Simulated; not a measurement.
# AuEu3O6, r2SCAN: a self-consistent calculation at fixed positions

Program: an electronic-structure code (development build), plane waves with its own PAW datasets. The cell is strained, with displaced atoms. It was generated, and needn't be a real material.

## Input

Lengths are in Å, energies in eV and positions fractional. Keys for the starting density, mixing and convergence are left out.

```yaml
crystal:
  lattice:
    - [3.755451, 0.102372, -0.082969]
    - [0.064887, 5.624783, -0.060741]
    - [-1.765133, -0.249576, 7.007426]
  atoms:
    - { symbol: Au, position: [0.003217, 0.980904, 0.976809] }
    - { symbol: Eu, position: [0.401748, 0.464661, 0.240174] }
    - { symbol: Eu, position: [0.636988, 0.514666, 0.751393] }
    - { symbol: O, position: [0.139814, 0.306952, 0.887718] }
    - { symbol: O, position: [0.788752, 0.712531, 0.089298] }
    - { symbol: O, position: [0.475828, 0.780359, 0.462005] }
    - { symbol: O, position: [0.528928, 0.257907, 0.512576] }
    - { symbol: O, position: [0.104032, 0.795097, 0.79396] }
    - { symbol: O, position: [0.849914, 0.224628, 0.187775] }
    - { symbol: Eu, position: [0.992161, 0.98114, 0.507766] }
kpoints:
  mp_grid: { grid: [5, 3, 3], shift: [0.5, 0.0, 0.5] }
magnetization:
  spin_polarized: true
scf:
  occupations: { method: fermi_dirac }
hamiltonian:
  pseudopotentials: { kind: paw }
  xc: r2scan
basis:
  ecutwfc: 500
```

## Result

- Free energy: -42922.5825 eV per cell, -4292.2583 eV per atom (its zero depends on the PAW datasets)
- Energy extrapolated to zero smearing: -42922.5156 eV per cell
- Valence electrons: 106
- k-points at the start of the run: 23
- Spin: collinear
- Total spin moment of the cell: about 18.0 μB

Electrons near each atom are the smooth valence density's integral over a sphere (radii in Å: Au 1.40, Eu 1.40, O 0.95). The spheres may overlap, only waves up to 11 Å⁻¹ are summed, and the values aren't ionic charges. The spin moments are the program's own, from other spheres that don't overlap.

| Atom | Electrons | Spin moment, μB |
|---|---|---|
| Au 1 | 18.40 | -0.02 |
| Eu 2 | 14.75 | 5.96 |
| Eu 3 | 14.83 | 5.95 |
| O 4 | 5.66 | -0.07 |
| O 5 | 5.61 | -0.10 |
| O 6 | 5.76 | -0.11 |
| O 7 | 5.75 | -0.14 |
| O 8 | 5.91 | -0.07 |
| O 9 | 5.66 | -0.11 |
| Eu 10 | 14.81 | 5.94 |

Long-wave Fourier components of the smooth valence density, as its integral over the cell times exp(-iG·r), in electrons:

| h k l | d, Å | Re | Im |
|---|---|---|---|
| 0 0 1 | 6.964 | 4.85 | 3.15 |
| 0 1 0 | 5.617 | 2.52 | 1.69 |
| 0 1 -1 | 4.457 | 5.13 | -1.96 |
| 0 1 1 | 4.291 | -7.54 | 2.53 |
| 1 0 -1 | 3.630 | 20.4 | -6.97 |
| 1 0 0 | 3.621 | 9.20 | 4.49 |
| 0 0 2 | 3.482 | 6.16 | 2.54 |
| 1 1 -1 | 3.117 | -13.4 | -2.12 |
| 1 1 0 | 3.082 | 33.5 | 1.11 |
| 0 1 -2 | 3.012 | 38.3 | 0.51 |
| 1 -1 0 | 3.006 | 36.0 | -4.59 |
| 1 -1 -1 | 2.985 | -7.62 | -0.43 |
| 1 0 -2 | 2.927 | 10.5 | -3.88 |
| 1 0 1 | 2.912 | 12.6 | 7.11 |

This state isn't known to be the ground state.
